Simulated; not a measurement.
# Sr2In4As4, a composed functional: a self-consistent calculation at fixed positions

Program: an electronic-structure code (development build), plane waves with its own PAW datasets. The cell is a slab in vacuum. It was generated, and needn't be a real material.

## Input

Lengths are in Å, energies in eV and positions fractional. Keys for the starting density, mixing and convergence are left out.

```yaml
crystal:
  lattice:
    - [18.21585, 0.0, 0.0]
    - [-0.033972, -4.116979, 0.0]
    - [0.0, 0.0, 19.6746854]
  atoms:
    - { symbol: Sr, position: [0.494738, 0.215906, 0.49316519] }
    - { symbol: Sr, position: [0.008712, 0.328395, 0.5040724] }
    - { symbol: In, position: [0.323778, 0.677039, 0.43202724] }
    - { symbol: In, position: [0.834335, 0.78574, 0.55147672] }
    - { symbol: In, position: [0.171096, 0.774818, 0.44609297] }
    - { symbol: In, position: [0.674126, 0.746119, 0.56451015] }
    - { symbol: As, position: [0.397853, 0.716745, 0.56797276] }
    - { symbol: As, position: [0.875882, 0.721899, 0.43852435] }
    - { symbol: As, position: [0.122149, 0.722388, 0.5595895] }
    - { symbol: As, position: [0.620247, 0.740677, 0.43417267] }
kpoints:
  mp_grid: { grid: [1, 5, 1], shift: [0.5, 0.5, 0.0] }
magnetization:
  spin_polarized: false
scf:
  occupations: { method: fermi_dirac }
  lower_state_search: "off"
hamiltonian:
  pseudopotentials: { kind: paw }
  xc:
    exchange: { pbe: { weight: 1.0, kappa: 1.29, mu: 0.1415 } }
    correlation: lyp
efield:
  axis: 3
  dipole_correction: true
  amplitude: 0.212
basis:
  ecutwfc: 420
```

## Result

- Free energy: -48391.1399 eV per cell, -4839.1140 eV per atom (its zero depends on the PAW datasets)
- Energy extrapolated to zero smearing: -48390.9491 eV per cell
- Valence electrons: 132
- k-points at the start of the run: 3
- Spin: not polarised

Electrons near each atom are the smooth valence density's integral over a sphere (radii in Å: Sr 1.40, In 1.40, As 1.40). The spheres may overlap, only waves up to 11 Å⁻¹ are summed, and the values aren't ionic charges.

| Atom | Electrons |
|---|---|
| Sr 1 | 8.01 |
| Sr 2 | 8.02 |
| In 3 | 11.32 |
| In 4 | 11.50 |
| In 5 | 11.50 |
| In 6 | 11.33 |
| As 7 | 13.72 |
| As 8 | 13.91 |
| As 9 | 13.97 |
| As 10 | 13.73 |

Long-wave Fourier components of the smooth valence density, as the integral over the cell of the density times exp(-iG·r), in electrons:

| h k l | d, Å | Re | Im |
|---|---|---|---|
| 0 0 1 | 19.675 | -122 | -0.69 |
| 1 0 0 | 18.215 | -0.54 | 0.26 |
| 1 0 1 | 13.366 | -0.92 | -0.26 |
| 1 0 -1 | 13.366 | 0.44 | -0.40 |
| 0 0 2 | 9.837 | 93.6 | 1.08 |
| 2 0 0 | 9.108 | -3.71 | -0.69 |
| 1 0 2 | 8.656 | 3.30 | 0.23 |
| 1 0 -2 | 8.656 | 1.16 | 0.74 |
| 2 0 1 | 8.265 | 2.69 | 2.67 |
| 2 0 -1 | 8.265 | 1.92 | -1.05 |
| 2 0 2 | 6.683 | 0.84 | -4.33 |
| 2 0 -2 | 6.683 | 2.06 | 2.09 |
| 0 0 3 | 6.558 | -55.3 | -1.04 |
| 1 0 3 | 6.170 | -5.75 | 0.03 |

This state isn't known to be the ground state.
